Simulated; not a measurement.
# F2Sr2Se2Cu2, PBEsol +U: a self-consistent calculation at fixed positions

Program: an electronic-structure code (development build), plane waves with its own PAW datasets. The cell matches entry 1528748 of the Crystallography Open Database, at 1.038 times its volume per atom.

## Input

Lengths are in Å, energies in eV and positions fractional. Keys for the starting density, mixing and convergence are left out.

```yaml
crystal:
  lattice:
    - [4.11322, 0.0, 0.0]
    - [0.0, 4.11322, 0.0]
    - [0.0, 0.0, 8.95129]
  atoms:
    - { symbol: F, position: [0.25, 0.75, 0.5] }
    - { symbol: F, position: [0.75, 0.25, 0.5] }
    - { symbol: Sr, position: [0.25, 0.25, 0.1601] }
    - { symbol: Sr, position: [0.75, 0.75, 0.8399] }
    - { symbol: Se, position: [0.25, 0.25, 0.6708] }
    - { symbol: Se, position: [0.75, 0.75, 0.3292] }
    - { symbol: Cu, position: [0.25, 0.75, 0.0], spin: 1, spin_axis: [0.49105, 0.80596, 0.33062] }
    - { symbol: Cu, position: [0.75, 0.25, 0.0], spin: 1, spin_axis: [-0.98341, -0.02161, 0.18012] }
kpoints:
  mp_grid: { grid: [5, 5, 2], shift: [0.0, 0.0, 0.0] }
magnetization:
  noncollinear: true
  spin_orbit: false
scf:
  occupations: { method: gaussian, width: 0.0232 }
hamiltonian:
  pseudopotentials: { kind: paw }
  xc: pbesol
  hubbard:
    projectors: all-electron-ortho-atomic
    sites: [{ species: Cu, l: d, u_eff: 1.35 }]
basis:
  ecutwfc: 420
```

## Result

- Free energy: -32604.3558 eV per cell, -4075.5445 eV per atom (its zero depends on the PAW datasets)
- Energy extrapolated to zero smearing: -32604.3551 eV per cell
- Valence electrons: 104
- k-points at the start of the run: 50
- Spin: spinor wavefunctions
- Total spin moment of the cell: about (-0.6, 1.0, 0.7) μB

Electrons near each atom are the smooth valence density's integral over a sphere (radii in Å: F 0.96, Sr 1.40, Se 1.40, Cu 1.40). The spheres may overlap, only waves up to 11 Å⁻¹ are summed, and the values aren't ionic charges. The spin moments are the program's own, under a smooth weight round each atom that overlaps its neighbours', so an atom can show some of a neighbour's spin and they needn't add up to the total.

| Atom | Electrons | Spin moment (x, y, z), μB |
|---|---|---|
| F 1 | 6.53 | -0.08, 0.14, 0.09 |
| F 2 | 6.53 | -0.08, 0.14, 0.09 |
| Sr 3 | 8.40 | -0.01, 0.02, 0.01 |
| Sr 4 | 8.40 | -0.01, 0.02, 0.01 |
| Se 5 | 14.62 | -0.11, 0.19, 0.13 |
| Se 6 | 14.62 | -0.11, 0.19, 0.13 |
| Cu 7 | 18.71 | -0.02, 0.03, 0.02 |
| Cu 8 | 18.71 | -0.02, 0.03, 0.02 |

Eigenvalues of the Hubbard occupation matrices (spin and orbital together):

- Cu 7 3d: 0.98 0.98 0.98 0.98 0.99 0.99 0.99 0.99 0.99 0.99
- Cu 8 3d: 0.98 0.98 0.98 0.98 0.99 0.99 0.99 0.99 0.99 0.99

Long-wave Fourier components of the smooth valence density, as its integral over the cell times exp(-iG·r), in electrons:

| h k l | d, Å | Re | Im |
|---|---|---|---|
| 0 0 1 | 8.951 | 18.1 | 0.00 |
| 0 0 2 | 4.476 | 25.9 | 0.00 |
| 0 1 1 | 3.737 | 11.7 | 0.00 |
| 0 1 -1 | 3.737 | -11.7 | 0.00 |
| 1 0 1 | 3.737 | 11.7 | 0.00 |
| 1 0 -1 | 3.737 | -11.7 | 0.00 |
| 0 1 2 | 3.029 | -26.6 | 0.00 |
| 0 1 -2 | 3.029 | 26.6 | 0.00 |
| 1 0 2 | 3.029 | -26.6 | 0.00 |
| 1 0 -2 | 3.029 | 26.6 | 0.00 |
| 0 0 3 | 2.984 | 30.5 | 0.00 |
| 1 1 0 | 2.909 | 9.51 | 0.00 |
| 1 -1 0 | 2.909 | -9.51 | 0.00 |
| 1 1 1 | 2.766 | 22.8 | 0.00 |

This state isn't known to be the ground state.
